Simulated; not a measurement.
# Zn8Sb8, r2SCAN: a self-consistent calculation at fixed positions

Program: an electronic-structure code (development build), plane waves with its own PAW datasets. The cell is strained, with displaced atoms. It was generated, and needn't be a real material.

## Input

Lengths are in Å, energies in eV and positions fractional. Keys for the starting density, mixing and convergence are left out.

```yaml
crystal:
  lattice:
    - [5.969163, 0.055449, 0.014836]
    - [0.06903, 7.217141, 0.115426]
    - [0.019362, 0.121003, 8.060957]
  atoms:
    - { symbol: Zn, position: [0.436146, 0.102688, 0.862563] }
    - { symbol: Zn, position: [0.072699, 0.894561, 0.360662] }
    - { symbol: Zn, position: [0.967237, 0.396927, 0.134491] }
    - { symbol: Zn, position: [0.531795, 0.615416, 0.639697] }
    - { symbol: Zn, position: [0.551627, 0.904088, 0.092965] }
    - { symbol: Zn, position: [0.976627, 0.103199, 0.641212] }
    - { symbol: Zn, position: [0.02607, 0.619256, 0.863463] }
    - { symbol: Zn, position: [0.443471, 0.400154, 0.369435] }
    - { symbol: Sb, position: [0.151644, 0.081831, 0.13306] }
    - { symbol: Sb, position: [0.381125, 0.906225, 0.617984] }
    - { symbol: Sb, position: [0.621825, 0.415354, 0.892409] }
    - { symbol: Sb, position: [0.878136, 0.574259, 0.38185] }
    - { symbol: Sb, position: [0.847933, 0.902521, 0.879376] }
    - { symbol: Sb, position: [0.628205, 0.066788, 0.388117] }
    - { symbol: Sb, position: [0.356913, 0.590287, 0.125024] }
    - { symbol: Sb, position: [0.155109, 0.412781, 0.604553] }
kpoints:
  mp_grid: { grid: [3, 3, 3], shift: [0.5, 0.0, 0.0] }
magnetization:
  spin_polarized: false
scf:
  occupations: { method: fermi_dirac, width: 0.0777 }
  lower_state_search: "off"
hamiltonian:
  pseudopotentials: { kind: paw }
  xc: r2scan
basis:
  ecutwfc: 500
```

## Result

- Free energy: -78595.6653 eV per cell, -4912.2291 eV per atom (its zero depends on the PAW datasets)
- Energy extrapolated to zero smearing: -78595.6581 eV per cell
- Valence electrons: 216
- k-points at the start of the run: 14
- Spin: not polarised

Electrons near each atom are the smooth valence density's integral over a sphere (radii in Å: Zn 1.40, Sb 1.40). The spheres may overlap, only waves up to 11 Å⁻¹ are summed, and the values aren't ionic charges.

| Atom | Electrons |
|---|---|
| Zn 1 | 11.47 |
| Zn 2 | 11.49 |
| Zn 3 | 11.45 |
| Zn 4 | 11.58 |
| Zn 5 | 11.52 |
| Zn 6 | 11.37 |
| Zn 7 | 11.44 |
| Zn 8 | 11.49 |
| Sb 9 | 13.32 |
| Sb 10 | 13.47 |
| Sb 11 | 13.27 |
| Sb 12 | 13.30 |
| Sb 13 | 13.39 |
| Sb 14 | 13.24 |
| Sb 15 | 13.32 |
| Sb 16 | 13.36 |

Long-wave Fourier components of the smooth valence density, as its integral over the cell times exp(-iG·r), in electrons:

| h k l | d, Å | Re | Im |
|---|---|---|---|
| 0 0 1 | 8.058 | 0.35 | 0.56 |
| 0 1 0 | 7.214 | 1.07 | 4.00 |
| 1 0 0 | 5.968 | -3.53 | -7.39 |
| 0 1 1 | 5.459 | -1.55 | 4.35 |
| 0 1 -1 | 5.294 | 4.51 | -1.06 |
| 1 0 1 | 4.806 | -5.62 | 0.64 |
| 1 0 -1 | 4.786 | 2.64 | 9.37 |
| 1 1 0 | 4.641 | -6.70 | -0.21 |
| 1 -1 0 | 4.557 | 0.42 | 1.08 |
| 1 1 1 | 4.063 | -4.17 | -1.10 |
| 0 0 2 | 4.029 | 1.99 | 0.79 |
| 1 -1 -1 | 3.994 | -0.45 | -7.44 |
| 1 1 -1 | 3.982 | -4.10 | 2.20 |
| 1 -1 1 | 3.939 | -3.37 | 0.05 |

This state isn't known to be the ground state.
